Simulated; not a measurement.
# Sb2Yb2S4, PBE: a self-consistent calculation at fixed positions

Program: an electronic-structure code (development build), plane waves with its own PAW datasets. The cell is a known structure type with other elements put in, at an estimated volume. It was generated, and needn't be a real material.

## Input

Lengths are in Å, energies in eV and positions fractional. Keys for the starting density, mixing and convergence are left out.

```yaml
crystal:
  lattice:
    - [0.0, 5.52904934, 0.0]
    - [5.52904934, 0.0, 0.0]
    - [2.76452467, 2.76452467, -6.09217371]
  atoms:
    - { symbol: Sb, position: [0.5, 0.5, 0.0] }
    - { symbol: Sb, position: [0.25, 0.75, 0.5] }
    - { symbol: Yb, position: [0.0, 0.0, 0.0] }
    - { symbol: Yb, position: [0.75, 0.25, 0.5] }
    - { symbol: S, position: [0.29, 0.29, 0.42] }
    - { symbol: S, position: [0.04, 0.54, 0.92] }
    - { symbol: S, position: [0.46, 0.96, 0.08] }
    - { symbol: S, position: [0.71, 0.71, 0.58] }
kpoints:
  mp_grid: { grid: [4, 4, 3], shift: [0.0, 0.0, 0.0] }
magnetization:
  spin_polarized: false
scf:
  occupations: { method: fermi_dirac }
hamiltonian:
  pseudopotentials: { kind: paw }
  xc: pbe
basis:
  ecutwfc: 420
```

## Result

- Free energy: -44172.5184 eV per cell, -5521.5648 eV per atom (its zero depends on the PAW datasets)
- Energy extrapolated to zero smearing: -44172.4339 eV per cell
- Valence electrons: 102
- k-points at the start of the run: 17
- Spin: not polarised

Electrons near each atom are the smooth valence density's integral over a sphere (radii in Å: Sb 1.40, Yb 1.40, S 1.32). The spheres may overlap, only waves up to 11 Å⁻¹ are summed, and the values aren't ionic charges.

| Atom | Electrons |
|---|---|
| Sb 1 | 13.07 |
| Sb 2 | 13.07 |
| Yb 3 | 22.03 |
| Yb 4 | 22.03 |
| S 5 | 5.39 |
| S 6 | 5.39 |
| S 7 | 5.39 |
| S 8 | 5.39 |

Long-wave Fourier components of the smooth valence density, as its integral over the cell times exp(-iG·r), in electrons:

| h k l | d, Å | Re | Im |
|---|---|---|---|
| 0 1 0 | 5.035 | 6.11 | -6.11 |
| 0 1 1 | 5.035 | 6.11 | 6.11 |
| 1 0 0 | 5.035 | 6.11 | 6.11 |
| 1 0 1 | 5.035 | 6.11 | -6.11 |
| 1 1 0 | 3.290 | 42.9 | 0.00 |
| 1 1 2 | 3.290 | 42.9 | 0.00 |
| 1 -1 1 | 3.290 | 42.9 | 0.00 |
| 1 -1 -1 | 3.290 | 42.9 | 0.00 |
| 0 1 2 | 3.273 | 12.0 | -12.0 |
| 0 1 -1 | 3.273 | 12.0 | 12.0 |
| 1 0 2 | 3.273 | 12.0 | 12.0 |
| 1 0 -1 | 3.273 | 12.0 | -12.0 |
| 0 0 2 | 3.046 | 57.4 | 0.00 |
| 0 2 1 | 2.764 | 56.8 | 0.00 |

This state isn't known to be the ground state.
